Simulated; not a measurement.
# Ca2Al7KAg2, a composed functional: a self-consistent calculation at fixed positions

Program: an electronic-structure code (development build), plane waves with its own PAW datasets. The cell is a crystal's, with a point defect. It was generated, and needn't be a real material.

## Input

Lengths are in Å, energies in eV and positions fractional. Keys for the starting density, mixing and convergence are left out.

```yaml
crystal:
  lattice:
    - [2.756903, 4.813908, -0.00038]
    - [-2.799774, 4.83866, 0.010535]
    - [-0.003071, -3.208198, 8.976762]
  atoms:
    - { symbol: Ca, position: [0.13785, 0.144081, 0.424967] }
    - { symbol: Ca, position: [0.869296, 0.848271, 0.572978] }
    - { symbol: Al, position: [0.585648, 0.577204, 0.251025] }
    - { symbol: Al, position: [0.081543, 0.58498, 0.249315] }
    - { symbol: Al, position: [0.586712, 0.094078, 0.250672] }
    - { symbol: Al, position: [0.908607, 0.423527, 0.748707] }
    - { symbol: Al, position: [0.408657, 0.421677, 0.741931] }
    - { symbol: Al, position: [0.404567, 0.913973, 0.74012] }
    - { symbol: Al, position: [0.496462, 0.493461, 0.49536] }
    - { symbol: K, position: [0.99457, 0.998191, 0.999384] }
    - { symbol: Ag, position: [0.334852, 0.335561, 0.007433] }
    - { symbol: Ag, position: [0.656573, 0.665382, 0.989368] }
kpoints:
  mp_grid: { grid: [4, 4, 2], shift: [0.5, 0.5, 0.0] }
magnetization:
  spin_polarized: false
scf:
  occupations: { method: fermi_dirac }
  lower_state_search: "off"
hamiltonian:
  pseudopotentials: { kind: paw }
  xc: { exchange: rpbe, correlation: vwn5 }
basis:
  ecutwfc: 420
```

## Result

- Free energy: -24429.3366 eV per cell, -2035.7780 eV per atom (its zero depends on the PAW datasets)
- Energy extrapolated to zero smearing: -24429.2523 eV per cell
- Valence electrons: 88
- k-points at the start of the run: 16
- Spin: not polarised

Electrons near each atom are the smooth valence density's integral over a sphere (radii in Å: Ca 1.40, Al 1.40, K 1.40, Ag 1.40). The spheres may overlap, only waves up to 11 Å⁻¹ are summed, and the values aren't ionic charges.

| Atom | Electrons |
|---|---|
| Ca 1 | 8.55 |
| Ca 2 | 8.55 |
| Al 3 | 2.14 |
| Al 4 | 2.15 |
| Al 5 | 2.15 |
| Al 6 | 2.14 |
| Al 7 | 2.14 |
| Al 8 | 2.13 |
| Al 9 | 2.20 |
| K 10 | 7.95 |
| Ag 11 | 18.19 |
| Ag 12 | 18.18 |

Long-wave Fourier components of the smooth valence density, as its integral over the cell times exp(-iG·r), in electrons:

| h k l | d, Å | Re | Im |
|---|---|---|---|
| 0 0 1 | 8.980 | 25.0 | 0.21 |
| 0 1 0 | 4.762 | -4.93 | 0.27 |
| 1 1 -1 | 4.749 | -4.58 | 0.04 |
| 1 0 0 | 4.721 | -4.31 | -0.53 |
| 1 1 0 | 4.546 | -10.4 | 0.09 |
| 0 1 -1 | 4.544 | -10.1 | 0.20 |
| 1 0 -1 | 4.522 | -12.3 | 0.10 |
| 0 0 2 | 4.490 | 39.1 | 0.53 |
| 0 1 1 | 3.936 | -20.4 | -0.31 |
| 1 1 -2 | 3.919 | -20.4 | 0.27 |
| 1 0 1 | 3.903 | -20.9 | -0.04 |
| 1 1 1 | 3.599 | -8.26 | -0.24 |
| 0 1 -2 | 3.590 | -8.64 | 0.27 |
| 1 0 -2 | 3.587 | -8.24 | 0.06 |

This state isn't known to be the ground state.
